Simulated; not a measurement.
# Pu2, PBE: a self-consistent calculation at fixed positions

Program: an electronic-structure code (development build), plane waves with its own PAW datasets. The cell matches entry 9008548 of the Crystallography Open Database, at 1.040 times its volume per atom.

## Input

Lengths are in Å, energies in eV and positions fractional. Keys for the starting density, mixing and convergence are left out.

```yaml
crystal:
  lattice:
    - [0.0, 0.0, 3.68530291]
    - [3.68530291, 0.0, 0.0]
    - [0.0, 3.68530291, 0.0]
  atoms:
    - { symbol: Pu, position: [0.0, 0.0, 0.0], spin: 5.0 }
    - { symbol: Pu, position: [0.5, 0.5, 0.5], spin: -5.0 }
kpoints:
  mp_grid: { grid: [5, 5, 5], shift: [0.5, 0.5, 0.5] }
magnetization:
  spin_polarized: true
scf:
  occupations: { method: fermi_dirac }
hamiltonian:
  pseudopotentials: { kind: paw }
  xc: pbe
basis:
  ecutwfc: 420
```

## Result

- Free energy: -30143.2846 eV per cell, -15071.6423 eV per atom (its zero depends on the PAW datasets)
- Energy extrapolated to zero smearing: -30143.1283 eV per cell
- Valence electrons: 32
- k-points at the start of the run: 10
- Spin: collinear
- Total spin moment of the cell: about 0.0 μB

Electrons near each atom are the smooth valence density's integral over a sphere (radii in Å: Pu 1.40). The spheres may overlap, only waves up to 11 Å⁻¹ are summed, and the values aren't ionic charges. The spin moments are the program's own, from other spheres that don't overlap.

| Atom | Electrons | Spin moment, μB |
|---|---|---|
| Pu 1 | 13.50 | 4.69 |
| Pu 2 | 13.50 | -4.69 |

Long-wave Fourier components of the smooth valence density, as the integral over the cell of the density times exp(-iG·r), in electrons:

| h k l | d, Å | Re | Im |
|---|---|---|---|
| 0 1 1 | 2.606 | 12.0 | 0.00 |
| 0 1 -1 | 2.606 | 12.0 | 0.00 |
| 1 0 1 | 2.606 | 12.0 | 0.00 |
| 1 0 -1 | 2.606 | 12.0 | 0.00 |
| 1 1 0 | 2.606 | 12.0 | 0.00 |
| 1 -1 0 | 2.606 | 12.0 | 0.00 |
| 0 0 2 | 1.843 | 5.58 | 0.00 |
| 0 2 0 | 1.843 | 5.58 | 0.00 |
| 2 0 0 | 1.843 | 5.58 | 0.00 |
| 1 1 2 | 1.504 | 2.32 | 0.00 |
| 1 1 -2 | 1.504 | 2.32 | 0.00 |
| 1 2 1 | 1.504 | 2.32 | 0.00 |
| 1 2 -1 | 1.504 | 2.32 | 0.00 |
| 1 -2 1 | 1.504 | 2.32 | 0.00 |

This state isn't known to be the ground state. An open f shell has many self-consistent states, and a run often ends in a higher one.
